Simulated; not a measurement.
# Nb2O8Tb2, PBEsol: a self-consistent calculation at fixed positions

Program: an electronic-structure code (development build), plane waves with its own PAW datasets. The cell is strained, with displaced atoms. It was generated, and needn't be a real material.

## Input

Lengths are in Å, energies in eV and positions fractional. Keys for the starting density, mixing and convergence are left out.

```yaml
crystal:
  lattice:
    - [3.500659, 5.517151, -0.226088]
    - [3.830712, -5.728797, 0.089574]
    - [3.536983, 0.009701, -3.972761]
  atoms:
    - { symbol: Nb, position: [0.094278, 0.891259, 0.734737] }
    - { symbol: Nb, position: [0.920965, 0.098469, 0.229585] }
    - { symbol: O, position: [0.798751, 0.705053, 0.186338] }
    - { symbol: O, position: [0.288459, 0.21042, 0.296041] }
    - { symbol: O, position: [0.210566, 0.256908, 0.820436] }
    - { symbol: O, position: [0.758526, 0.816397, 0.659064] }
    - { symbol: O, position: [0.051802, 0.651688, 0.627253] }
    - { symbol: O, position: [0.362562, 0.94365, 0.857051] }
    - { symbol: O, position: [0.892544, 0.329784, 0.381209] }
    - { symbol: O, position: [0.631517, 0.042512, 0.15758] }
    - { symbol: Tb, position: [0.614436, 0.369617, 0.776615] }
    - { symbol: Tb, position: [0.392877, 0.668957, 0.210759] }
kpoints:
  mp_grid: { grid: [4, 4, 5], shift: [0.5, 0.5, 0.0] }
magnetization:
  spin_polarized: false
scf:
  occupations: { method: cold, width: 0.1279 }
  lower_state_search: "off"
hamiltonian:
  pseudopotentials: { kind: paw }
  xc: pbesol
basis:
  ecutwfc: 420
```

## Result

- Free energy: -33154.1361 eV per cell, -2762.8447 eV per atom (its zero depends on the PAW datasets)
- Energy extrapolated to zero smearing: -33154.0307 eV per cell
- Valence electrons: 112
- k-points at the start of the run: 40
- Spin: not polarised

Electrons near each atom are the smooth valence density's integral over a sphere (radii in Å: Nb 1.40, O 0.95, Tb 1.40). The spheres may overlap, only waves up to 11 Å⁻¹ are summed, and the values aren't ionic charges.

| Atom | Electrons |
|---|---|
| Nb 1 | 12.09 |
| Nb 2 | 12.36 |
| O 3 | 5.72 |
| O 4 | 5.74 |
| O 5 | 5.85 |
| O 6 | 5.78 |
| O 7 | 5.71 |
| O 8 | 5.61 |
| O 9 | 5.55 |
| O 10 | 5.65 |
| Tb 11 | 16.87 |
| Tb 12 | 16.80 |

Long-wave Fourier components of the smooth valence density, as its integral over the cell times exp(-iG·r), in electrons:

| h k l | d, Å | Re | Im |
|---|---|---|---|
| 1 -1 0 | 5.609 | 6.07 | -3.88 |
| 0 1 0 | 5.006 | 4.05 | 2.24 |
| 0 1 1 | 4.802 | 8.20 | -3.00 |
| 1 0 1 | 4.795 | -13.0 | -0.82 |
| 1 0 0 | 4.698 | -2.69 | 1.41 |
| 0 0 1 | 3.901 | 4.54 | -0.62 |
| 1 1 1 | 3.662 | -4.92 | -1.70 |
| 1 -1 1 | 3.293 | 38.2 | 4.04 |
| 1 -2 0 | 3.193 | 8.80 | 7.16 |
| 0 2 1 | 3.149 | -36.2 | 1.92 |
| 1 -1 -1 | 3.119 | -35.1 | 0.36 |
| 1 -2 -1 | 3.060 | -1.38 | 6.43 |
| 2 -1 1 | 3.054 | 3.39 | -1.04 |
| 2 0 1 | 2.989 | 35.1 | -0.20 |

This state isn't known to be the ground state.
